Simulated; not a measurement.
# V2Te2, r2SCAN: a self-consistent calculation at fixed positions

Program: an electronic-structure code (development build), plane waves with its own PAW datasets. The cell is strained, with displaced atoms. It was generated, and needn't be a real material.

## Input

Lengths are in Å, energies in eV and positions fractional. Keys for the starting density, mixing and convergence are left out.

```yaml
crystal:
  lattice:
    - [2.052181, 3.331956, 0.017727]
    - [-1.8949, 3.241149, 0.052572]
    - [-0.05415, 0.063074, 6.244651]
  atoms:
    - { symbol: V, position: [0.010047, 0.001484, 0.980384] }
    - { symbol: V, position: [0.078011, 0.973065, 0.496552] }
    - { symbol: Te, position: [0.237611, 0.378023, 0.236201] }
    - { symbol: Te, position: [0.711685, 0.64085, 0.770939] }
kpoints:
  mp_grid: { grid: [5, 5, 3], shift: [0.0, 0.0, 0.5] }
magnetization:
  spin_polarized: false
scf:
  occupations: { method: fermi_dirac }
  lower_state_search: "off"
hamiltonian:
  pseudopotentials: { kind: paw }
  xc: r2scan
basis:
  ecutwfc: 500
```

## Result

- Free energy: -19822.7746 eV per cell, -4955.6936 eV per atom (its zero depends on the PAW datasets)
- Energy extrapolated to zero smearing: -19822.6600 eV per cell
- Valence electrons: 58
- k-points at the start of the run: 38
- Spin: not polarised

Electrons near each atom are the smooth valence density's integral over a sphere (radii in Å: V 1.40, Te 1.40). The spheres may overlap, only waves up to 11 Å⁻¹ are summed, and the values aren't ionic charges.

| Atom | Electrons |
|---|---|
| V 1 | 12.43 |
| V 2 | 12.14 |
| Te 3 | 14.41 |
| Te 4 | 14.42 |

Long-wave Fourier components of the smooth valence density, as the integral over the cell of the density times exp(-iG·r), in electrons:

| h k l | d, Å | Re | Im |
|---|---|---|---|
| 0 0 1 | 6.243 | 2.95 | 1.11 |
| 1 0 0 | 3.453 | 15.6 | -5.20 |
| 0 1 0 | 3.312 | 3.96 | 2.24 |
| 1 1 0 | 3.283 | 3.65 | -4.85 |
| 0 0 2 | 3.121 | -2.13 | 3.38 |
| 1 0 -1 | 3.028 | 19.3 | 5.97 |
| 1 0 1 | 3.016 | -17.8 | 1.78 |
| 0 1 1 | 2.958 | -14.7 | 0.60 |
| 1 1 1 | 2.932 | 12.4 | 3.83 |
| 0 1 -1 | 2.895 | 11.9 | -2.74 |
| 1 1 -1 | 2.881 | -14.1 | -0.65 |
| 1 0 -2 | 2.321 | 16.3 | -4.66 |
| 1 0 2 | 2.310 | 10.6 | -1.84 |
| 0 1 2 | 2.302 | 20.1 | 2.22 |

This state isn't known to be the ground state.
